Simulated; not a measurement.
# TmPd2Si2, a composed functional: a self-consistent calculation at fixed positions

Program: an electronic-structure code (development build), plane waves with its own PAW datasets. The cell is disordered. It was generated, and needn't be a real material.

## Input

Lengths are in Å, energies in eV and positions fractional. Keys for the starting density, mixing and convergence are left out.

```yaml
crystal:
  lattice:
    - [5.147439, -0.574774, 0.365502]
    - [-0.328487, 4.217576, -0.476833]
    - [0.418718, 0.192899, 4.118035]
  atoms:
    - { symbol: Tm, position: [0.501146, 0.650789, 0.875542] }
    - { symbol: Pd, position: [0.946386, 0.359143, 0.914475] }
    - { symbol: Pd, position: [0.877111, 0.003489, 0.39082] }
    - { symbol: Si, position: [0.366687, 0.207228, 0.354944] }
    - { symbol: Si, position: [0.162094, 0.638215, 0.437908] }
kpoints:
  mp_grid: { grid: [4, 4, 5], shift: [0.5, 0.0, 0.5] }
magnetization:
  spin_polarized: false
scf:
  occupations: { method: fermi_dirac, width: 0.013 }
  lower_state_search: "off"
hamiltonian:
  pseudopotentials: { kind: paw }
  xc: { exchange: b88, correlation: lyp }
basis:
  ecutwfc: 420
```

## Result

- Free energy: -28188.7331 eV per cell, -5637.7466 eV per atom (its zero depends on the PAW datasets)
- Energy extrapolated to zero smearing: -28188.7301 eV per cell
- Valence electrons: 67
- k-points at the start of the run: 40
- Spin: not polarised

Electrons near each atom are the smooth valence density's integral over a sphere (radii in Å: Tm 1.40, Pd 1.40, Si 1.40). The spheres may overlap, only waves up to 11 Å⁻¹ are summed, and the values aren't ionic charges.

| Atom | Electrons |
|---|---|
| Tm 1 | 21.12 |
| Pd 2 | 17.46 |
| Pd 3 | 17.49 |
| Si 4 | 3.53 |
| Si 5 | 3.86 |

Long-wave Fourier components of the smooth valence density, as its integral over the cell times exp(-iG·r), in electrons:

| h k l | d, Å | Re | Im |
|---|---|---|---|
| 1 0 0 | 5.033 | 5.37 | 11.7 |
| 0 1 0 | 4.173 | -6.43 | 3.23 |
| 0 0 1 | 4.083 | 11.1 | 8.83 |
| 1 -1 0 | 3.551 | 7.46 | 28.9 |
| 1 0 1 | 3.441 | -6.83 | -12.4 |
| 0 1 -1 | 2.982 | -16.3 | 19.0 |
| 1 0 -1 | 2.956 | -10.3 | 8.68 |
| 1 1 0 | 2.955 | 13.0 | -14.1 |
| 1 -1 1 | 2.895 | -14.7 | 4.35 |
| 0 1 1 | 2.858 | -25.6 | -15.6 |
| 2 0 0 | 2.516 | 21.8 | 16.1 |
| 1 -1 -1 | 2.506 | 0.11 | 10.1 |
| 1 1 1 | 2.466 | 14.6 | -21.9 |
| 2 -1 0 | 2.356 | -17.3 | 0.69 |

This state isn't known to be the ground state.
